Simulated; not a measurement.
# V5Se8C, r2SCAN: a self-consistent calculation at fixed positions

Program: an electronic-structure code (development build), plane waves with its own PAW datasets. The cell is a known structure type with other elements put in, at an estimated volume. It was generated, and needn't be a real material.

## Input

Lengths are in Å, energies in eV and positions fractional. Keys for the starting density, mixing and convergence are left out.

```yaml
crystal:
  lattice:
    - [0.0, 3.379966, 0.0]
    - [8.950238, -1.689983, 0.0]
    - [2.105164, 0.0, -8.424557]
  atoms:
    - { symbol: V, position: [0.5, 0.0, 0.5] }
    - { symbol: Se, position: [0.2583, 0.5166, 0.6582] }
    - { symbol: Se, position: [0.7417, 0.4834, 0.3418] }
    - { symbol: Se, position: [0.5849, 0.1698, 0.6849] }
    - { symbol: Se, position: [0.4151, 0.8302, 0.3151] }
    - { symbol: V, position: [0.149, 0.298, 0.5045] }
    - { symbol: V, position: [0.851, 0.702, 0.4955] }
    - { symbol: C, position: [0.0, 0.0, 0.0] }
    - { symbol: Se, position: [0.6595, 0.319, 0.9979] }
    - { symbol: Se, position: [0.3405, 0.681, 0.0021] }
    - { symbol: V, position: [0.79, 0.58, 0.8521] }
    - { symbol: V, position: [0.21, 0.42, 0.1479] }
    - { symbol: Se, position: [0.9278, 0.8556, 0.6822] }
    - { symbol: Se, position: [0.0722, 0.1444, 0.3178] }
kpoints:
  mp_grid: { grid: [5, 2, 2], shift: [0.5, 0.0, 0.5] }
magnetization:
  spin_polarized: false
scf:
  occupations: { method: fermi_dirac, width: 0.0895 }
  lower_state_search: "off"
hamiltonian:
  pseudopotentials: { kind: paw }
  xc: r2scan
basis:
  ecutwfc: 500
```

## Result

- Free energy: -58664.5939 eV per cell, -4190.3281 eV per atom (its zero depends on the PAW datasets)
- Energy extrapolated to zero smearing: -58664.3998 eV per cell
- Valence electrons: 197
- k-points at the start of the run: 10
- Spin: not polarised

Electrons near each atom are the smooth valence density's integral over a sphere (radii in Å: V 1.40, Se 1.40, C 1.06). The spheres may overlap, only waves up to 11 Å⁻¹ are summed, and the values aren't ionic charges.

| Atom | Electrons |
|---|---|
| V 1 | 12.49 |
| Se 2 | 15.28 |
| Se 3 | 15.28 |
| Se 4 | 15.19 |
| Se 5 | 15.19 |
| V 6 | 12.45 |
| V 7 | 12.45 |
| C 8 | 2.86 |
| Se 9 | 15.21 |
| Se 10 | 15.21 |
| V 11 | 12.44 |
| V 12 | 12.44 |
| Se 13 | 15.30 |
| Se 14 | 15.30 |

Long-wave Fourier components of the smooth valence density, as its integral over the cell times exp(-iG·r), in electrons:

| h k l | d, Å | Re | Im |
|---|---|---|---|
| 0 1 0 | 8.683 | -22.2 | 0.00 |
| 0 0 1 | 8.425 | -28.8 | 0.00 |
| 0 1 1 | 6.946 | -31.2 | 0.00 |
| 0 1 -1 | 5.425 | -14.3 | 0.00 |
| 0 2 0 | 4.342 | -4.33 | 0.00 |
| 0 2 1 | 4.308 | 8.47 | 0.00 |
| 0 0 2 | 4.212 | 8.19 | 0.00 |
| 0 1 2 | 4.212 | -16.0 | 0.00 |
| 0 2 -1 | 3.527 | -19.6 | 0.00 |
| 0 1 -2 | 3.474 | 0.62 | 0.00 |
| 0 2 2 | 3.473 | -5.43 | 0.00 |
| 1 0 0 | 3.318 | -4.41 | 0.00 |
| 1 -1 0 | 3.318 | -4.41 | 0.00 |
| 1 0 1 | 3.137 | -22.7 | 0.00 |

This state isn't known to be the ground state.
